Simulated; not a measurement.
# Ga2Mo6, RPBE: a self-consistent calculation at fixed positions

Program: an electronic-structure code (development build), plane waves with its own PAW datasets. The cell matches entry 4003974 of the Crystallography Open Database, at 1.044 times its volume per atom.

## Input

Lengths are in Å, energies in eV and positions fractional. Keys for the starting density, mixing and convergence are left out.

```yaml
crystal:
  lattice:
    - [5.010831, 0.0, 0.0]
    - [0.0, 5.010831, 0.0]
    - [0.0, 0.0, 5.010831]
  atoms:
    - { symbol: Ga, position: [0.0, 0.0, 0.0] }
    - { symbol: Ga, position: [0.5, 0.5, 0.5] }
    - { symbol: Mo, position: [0.25, 0.0, 0.5] }
    - { symbol: Mo, position: [0.5, 0.75, 0.0] }
    - { symbol: Mo, position: [0.75, 0.0, 0.5] }
    - { symbol: Mo, position: [0.5, 0.25, 0.0] }
    - { symbol: Mo, position: [0.0, 0.5, 0.75] }
    - { symbol: Mo, position: [0.0, 0.5, 0.25] }
kpoints:
  mp_grid: { grid: [4, 4, 4], shift: [0.0, 0.0, 0.0] }
magnetization:
  spin_polarized: false
scf:
  occupations: { method: fermi_dirac }
  lower_state_search: "off"
hamiltonian:
  pseudopotentials: { kind: paw }
  xc: rpbe
basis:
  ecutwfc: 420
```

## Result

- Free energy: -37356.4910 eV per cell, -4669.5614 eV per atom (its zero depends on the PAW datasets)
- Energy extrapolated to zero smearing: -37356.4290 eV per cell
- Valence electrons: 110
- k-points at the start of the run: 10
- Spin: not polarised

Electrons near each atom are the smooth valence density's integral over a sphere (radii in Å: Ga 1.40, Mo 1.40). The spheres may overlap, only waves up to 11 Å⁻¹ are summed, and the values aren't ionic charges.

| Atom | Electrons |
|---|---|
| Ga 1 | 12.46 |
| Ga 2 | 12.46 |
| Mo 3 | 12.73 |
| Mo 4 | 12.73 |
| Mo 5 | 12.73 |
| Mo 6 | 12.73 |
| Mo 7 | 12.73 |
| Mo 8 | 12.73 |

Long-wave Fourier components of the smooth valence density, as its integral over the cell times exp(-iG·r), in electrons:

| h k l | d, Å | Re | Im |
|---|---|---|---|
| 0 1 1 | 3.543 | 1.75 | 0.00 |
| 0 1 -1 | 3.543 | 1.75 | 0.00 |
| 1 0 1 | 3.543 | 1.75 | 0.00 |
| 1 0 -1 | 3.543 | 1.75 | 0.00 |
| 1 1 0 | 3.543 | 1.75 | 0.00 |
| 1 -1 0 | 3.543 | 1.75 | 0.00 |
| 0 0 2 | 2.505 | 28.7 | 0.00 |
| 0 2 0 | 2.505 | 28.7 | 0.00 |
| 2 0 0 | 2.505 | 28.7 | 0.00 |
| 0 1 2 | 2.241 | 20.9 | 0.00 |
| 0 1 -2 | 2.241 | 20.9 | 0.00 |
| 0 2 1 | 2.241 | -20.9 | 0.00 |
| 0 2 -1 | 2.241 | -20.9 | 0.00 |
| 1 0 2 | 2.241 | -20.9 | 0.00 |

This state isn't known to be the ground state.
